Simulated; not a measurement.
# Cs4Si2Sb4, r2SCAN: a self-consistent calculation at fixed positions

Program: an electronic-structure code (development build), plane waves with its own PAW datasets. The cell is a known structure type with other elements put in, then strained and with its atoms displaced. It was generated, and needn't be a real material.

## Input

Lengths are in Å, energies in eV and positions fractional. Keys for the starting density, mixing and convergence are left out.

```yaml
crystal:
  lattice:
    - [-0.109917, 0.029248, 6.591597]
    - [7.841064, -4.142962, 3.155067]
    - [7.82684, 3.906435, -3.402038]
  atoms:
    - { symbol: Cs, position: [0.344377, 0.009321, 0.696123] }
    - { symbol: Cs, position: [0.663936, 0.978201, 0.310985] }
    - { symbol: Cs, position: [0.188424, 0.679661, 0.014255] }
    - { symbol: Cs, position: [0.802886, 0.318417, 0.970565] }
    - { symbol: Si, position: [0.274124, 0.488658, 0.489776] }
    - { symbol: Si, position: [0.760627, 0.502262, 0.480551] }
    - { symbol: Sb, position: [0.377863, 0.719722, 0.46326] }
    - { symbol: Sb, position: [0.66445, 0.278895, 0.550641] }
    - { symbol: Sb, position: [0.171203, 0.436858, 0.747413] }
    - { symbol: Sb, position: [0.811496, 0.591487, 0.232195] }
kpoints:
  mp_grid: { grid: [4, 3, 3], shift: [0.0, 0.5, 0.5] }
magnetization:
  spin_polarized: false
scf:
  occupations: { method: fermi_dirac }
  lower_state_search: "off"
hamiltonian:
  pseudopotentials: { kind: paw }
  xc: r2scan
basis:
  ecutwfc: 500
```

## Result

- Free energy: -50021.1841 eV per cell, -5002.1184 eV per atom (its zero depends on the PAW datasets)
- Energy extrapolated to zero smearing: -50021.1811 eV per cell
- Valence electrons: 104
- k-points at the start of the run: 19
- Spin: not polarised

Electrons near each atom are the smooth valence density's integral over a sphere (radii in Å: Cs 1.40, Si 1.40, Sb 1.40). The spheres may overlap, only waves up to 11 Å⁻¹ are summed, and the values aren't ionic charges.

| Atom | Electrons |
|---|---|
| Cs 1 | 6.68 |
| Cs 2 | 6.68 |
| Cs 3 | 6.69 |
| Cs 4 | 6.70 |
| Si 5 | 3.53 |
| Si 6 | 3.72 |
| Sb 7 | 13.30 |
| Sb 8 | 13.47 |
| Sb 9 | 13.22 |
| Sb 10 | 13.36 |

Long-wave Fourier components of the smooth valence density, as its integral over the cell times exp(-iG·r), in electrons:

| h k l | d, Å | Re | Im |
|---|---|---|---|
| 0 1 1 | 7.828 | 22.4 | -0.35 |
| 0 1 0 | 7.267 | -27.2 | 2.46 |
| 0 0 1 | 7.090 | -22.0 | 1.40 |
| 1 0 -1 | 6.144 | -3.55 | -1.77 |
| 1 1 0 | 6.004 | 3.15 | -2.04 |
| 1 0 0 | 5.125 | -7.11 | 2.92 |
| 1 1 -1 | 5.085 | -3.00 | -0.22 |
| 0 2 1 | 4.445 | -13.3 | 0.22 |
| 1 -1 -1 | 4.378 | 15.5 | 1.48 |
| 0 1 2 | 4.324 | -7.83 | 1.07 |
| 1 0 -2 | 4.276 | -17.5 | 1.67 |
| 1 2 0 | 4.253 | 12.9 | -4.30 |
| 1 1 1 | 4.204 | -19.3 | 3.85 |
| 1 -1 -2 | 4.157 | -2.92 | 0.69 |

This state isn't known to be the ground state.
